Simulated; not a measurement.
# Ge4Ru4Yb2, PBE +U: a self-consistent calculation at fixed positions

Program: an electronic-structure code (development build), plane waves with its own PAW datasets. The cell matches entry 1538038 of the Crystallography Open Database, at 0.991 times its volume per atom.

## Input

Lengths are in Å, energies in eV and positions fractional. Keys for the starting density, mixing and convergence are left out.

```yaml
crystal:
  lattice:
    - [-4.18967793, 4.18967793, 9.73205463]
    - [2.09483896, -2.09483896, 4.86602731]
    - [2.09483896, 2.09483896, -4.86602731]
  atoms:
    - { symbol: Ge, position: [0.1875, 0.375, 0.0], spin: 0.0 }
    - { symbol: Ge, position: [0.6875, 0.375, 0.0], spin: 0.0 }
    - { symbol: Ge, position: [0.3125, 0.625, 0.0], spin: 0.0 }
    - { symbol: Ge, position: [0.8125, 0.625, 0.0], spin: 0.0 }
    - { symbol: Ru, position: [0.375, 0.25, 0.5], spin: 2.0 }
    - { symbol: Ru, position: [0.875, 0.25, 0.5], spin: 2.0 }
    - { symbol: Ru, position: [0.125, 0.75, 0.5], spin: 2.0 }
    - { symbol: Ru, position: [0.625, 0.75, 0.5], spin: 2.0 }
    - { symbol: Yb, position: [0.0, 0.0, 0.0], spin: 1.0 }
    - { symbol: Yb, position: [0.5, 0.0, 0.0], spin: 1.0 }
kpoints:
  mp_grid: { grid: [3, 5, 6], shift: [0.5, 0.0, 0.0] }
magnetization:
  spin_polarized: true
scf:
  occupations: { method: methfessel_paxton, width: 0.0264 }
hamiltonian:
  pseudopotentials: { kind: paw }
  xc: pbe
  hubbard:
    projectors: all-electron-ortho-atomic
    sites: [{ species: Yb, l: f, u: 5.21, j: 0.89 }]
basis:
  ecutwfc: 420
```

## Result

- Free energy: -68288.6579 eV per cell, -6828.8658 eV per atom (its zero depends on the PAW datasets)
- Energy extrapolated to zero smearing: -68288.6578 eV per cell
- Valence electrons: 168
- k-points at the start of the run: 46
- Spin: collinear, with every site's spin moment under 0.01 μB

Electrons near each atom are the smooth valence density's integral over a sphere (radii in Å: Ge 1.40, Ru 1.40, Yb 1.40). The spheres may overlap, only waves up to 11 Å⁻¹ are summed, and the values aren't ionic charges.

| Atom | Electrons |
|---|---|
| Ge 1 | 13.60 |
| Ge 2 | 13.60 |
| Ge 3 | 13.60 |
| Ge 4 | 13.60 |
| Ru 5 | 15.44 |
| Ru 6 | 15.44 |
| Ru 7 | 15.44 |
| Ru 8 | 15.44 |
| Yb 9 | 22.16 |
| Yb 10 | 22.16 |

Long-wave Fourier components of the smooth valence density, as its integral over the cell times exp(-iG·r), in electrons:

| h k l | d, Å | Re | Im |
|---|---|---|---|
| 2 1 -1 | 4.866 | -11.9 | 0.00 |
| 2 0 0 | 3.848 | 6.45 | 0.00 |
| 0 1 -1 | 3.848 | 6.45 | 0.00 |
| 0 1 0 | 3.848 | 6.45 | 0.00 |
| 2 0 -1 | 3.848 | 6.45 | 0.00 |
| 2 -1 0 | 2.962 | 33.0 | 0.00 |
| 0 0 1 | 2.962 | 33.0 | 0.00 |
| 4 1 -1 | 2.565 | 54.6 | 0.00 |
| 2 2 -1 | 2.565 | 54.6 | 0.00 |
| 4 1 -2 | 2.565 | 54.6 | 0.00 |
| 2 2 -2 | 2.565 | 54.6 | 0.00 |
| 4 0 -1 | 2.530 | 61.8 | 0.00 |
| 2 1 0 | 2.530 | 61.8 | 0.00 |
| 0 2 -1 | 2.530 | 61.8 | 0.00 |

This state isn't known to be the ground state.
